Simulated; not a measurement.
# Pt3Mg3Nd3, PBE: a self-consistent calculation at fixed positions

Program: an electronic-structure code (development build), plane waves with its own PAW datasets. The cell is disordered. It was generated, and needn't be a real material.

## Input

Lengths are in Å, energies in eV and positions fractional. Keys for the starting density, mixing and convergence are left out.

```yaml
crystal:
  lattice:
    - [6.92038, -0.226612, -0.190348]
    - [0.231752, 5.531585, -0.192402]
    - [-0.069815, 0.247454, 5.576963]
  atoms:
    - { symbol: Pt, position: [0.788835, 0.045413, 0.013097] }
    - { symbol: Pt, position: [0.920299, 0.452521, 0.860672] }
    - { symbol: Mg, position: [0.501352, 0.299432, 0.375407] }
    - { symbol: Mg, position: [0.231583, 0.280937, 0.682242] }
    - { symbol: Mg, position: [0.876048, 0.372541, 0.385812] }
    - { symbol: Pt, position: [0.174476, 0.220078, 0.136936] }
    - { symbol: Nd, position: [0.750546, 0.874024, 0.510723] }
    - { symbol: Nd, position: [0.194725, 0.727248, 0.351743] }
    - { symbol: Nd, position: [0.522397, 0.618258, 0.949445] }
kpoints:
  mp_grid: { grid: [3, 3, 3], shift: [0.5, 0.0, 0.5] }
magnetization:
  spin_polarized: false
scf:
  occupations: { method: fermi_dirac }
  lower_state_search: "off"
hamiltonian:
  pseudopotentials: { kind: paw }
  xc: pbe
basis:
  ecutwfc: 420
```

## Result

- Free energy: -65330.1794 eV per cell, -7258.9088 eV per atom (its zero depends on the PAW datasets)
- Energy extrapolated to zero smearing: -65329.2519 eV per cell
- Valence electrons: 126
- k-points at the start of the run: 14
- Spin: not polarised

Electrons near each atom are the smooth valence density's integral over a sphere (radii in Å: Pt 1.40, Mg 1.40, Nd 1.40). The spheres may overlap, only waves up to 11 Å⁻¹ are summed, and the values aren't ionic charges.

| Atom | Electrons |
|---|---|
| Pt 1 | 16.92 |
| Pt 2 | 17.00 |
| Mg 3 | 9.20 |
| Mg 4 | 9.17 |
| Mg 5 | 9.26 |
| Pt 6 | 17.04 |
| Nd 7 | 11.65 |
| Nd 8 | 11.60 |
| Nd 9 | 11.59 |

Long-wave Fourier components of the smooth valence density, as its integral over the cell times exp(-iG·r), in electrons:

| h k l | d, Å | Re | Im |
|---|---|---|---|
| 1 0 0 | 6.920 | 16.4 | 8.96 |
| 0 0 1 | 5.578 | 11.9 | -9.72 |
| 0 1 0 | 5.539 | -9.51 | -21.6 |
| 1 0 -1 | 4.434 | 16.4 | 4.23 |
| 1 1 0 | 4.347 | -11.9 | -2.44 |
| 1 -1 0 | 4.303 | 6.49 | 19.8 |
| 1 0 1 | 4.257 | -4.51 | 7.61 |
| 0 1 1 | 3.949 | -3.11 | -17.1 |
| 0 1 -1 | 3.912 | 6.11 | 1.82 |
| 1 -1 -1 | 3.463 | 10.1 | 16.4 |
| 2 0 0 | 3.460 | -17.2 | 4.80 |
| 1 1 -1 | 3.460 | -4.12 | -0.08 |
| 1 1 1 | 3.398 | 7.42 | -24.9 |
| 1 -1 1 | 3.353 | 1.07 | 16.3 |

This state isn't known to be the ground state.
